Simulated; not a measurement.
# Sn2Nb6, a composed functional: a self-consistent calculation at fixed positions

Program: an electronic-structure code (development build), plane waves with its own PAW datasets. The cell is a crystal's, with a point defect. It was generated, and needn't be a real material.

## Input

Lengths are in Å, energies in eV and positions fractional. Keys for the starting density, mixing and convergence are left out.

```yaml
crystal:
  lattice:
    - [5.326827, -0.022265, -0.012539]
    - [-0.022265, 5.396215, 0.061069]
    - [-0.012539, 0.061069, 5.041597]
  atoms:
    - { symbol: Sn, position: [0.004768, 0.003234, 0.015081] }
    - { symbol: Nb, position: [0.508115, 0.46852, 0.482938] }
    - { symbol: Sn, position: [0.246188, 0.99391, 0.513645] }
    - { symbol: Nb, position: [0.492854, 0.71968, 0.983817] }
    - { symbol: Nb, position: [0.758851, 0.012548, 0.488592] }
    - { symbol: Nb, position: [0.518903, 0.26175, 0.007732] }
    - { symbol: Nb, position: [0.996771, 0.498921, 0.76329] }
    - { symbol: Nb, position: [0.987079, 0.505657, 0.261607] }
kpoints:
  mp_grid: { grid: [4, 4, 4], shift: [0.5, 0.5, 0.0] }
magnetization:
  spin_polarized: false
scf:
  occupations: { method: gaussian, width: 0.022 }
  lower_state_search: "off"
hamiltonian:
  pseudopotentials: { kind: paw }
  xc: { exchange: { rpw86: 0.85, slater: 0.15 }, correlation: pbesol }
basis:
  ecutwfc: 420
```

## Result

- Free energy: -39512.5363 eV per cell, -4939.0670 eV per atom (its zero depends on the PAW datasets)
- Energy extrapolated to zero smearing: -39512.5353 eV per cell
- Valence electrons: 106
- k-points at the start of the run: 32
- Spin: not polarised

Electrons near each atom are the smooth valence density's integral over a sphere (radii in Å: Sn 1.40, Nb 1.40). The spheres may overlap, only waves up to 11 Å⁻¹ are summed, and the values aren't ionic charges.

| Atom | Electrons |
|---|---|
| Sn 1 | 12.66 |
| Nb 2 | 11.60 |
| Sn 3 | 12.62 |
| Nb 4 | 11.52 |
| Nb 5 | 11.52 |
| Nb 6 | 11.61 |
| Nb 7 | 11.59 |
| Nb 8 | 11.64 |

Long-wave Fourier components of the smooth valence density, as its integral over the cell times exp(-iG·r), in electrons:

| h k l | d, Å | Re | Im |
|---|---|---|---|
| 0 1 0 | 5.395 | -0.46 | -2.54 |
| 1 0 0 | 5.327 | 1.94 | 1.01 |
| 0 0 1 | 5.040 | 0.08 | -1.40 |
| 1 -1 0 | 3.806 | 1.55 | -4.60 |
| 1 1 0 | 3.775 | 6.54 | -1.05 |
| 0 1 1 | 3.727 | -3.70 | 1.61 |
| 1 0 -1 | 3.670 | -1.37 | 1.50 |
| 1 0 1 | 3.653 | 2.69 | 0.61 |
| 0 1 -1 | 3.641 | -1.33 | 1.47 |
| 1 -1 -1 | 3.067 | 3.24 | 4.38 |
| 1 1 1 | 3.041 | 5.03 | -1.35 |
| 1 -1 1 | 3.009 | 1.75 | 1.54 |
| 1 1 -1 | 3.003 | 0.70 | 1.55 |
| 0 2 0 | 2.697 | 26.9 | -0.04 |

This state isn't known to be the ground state.
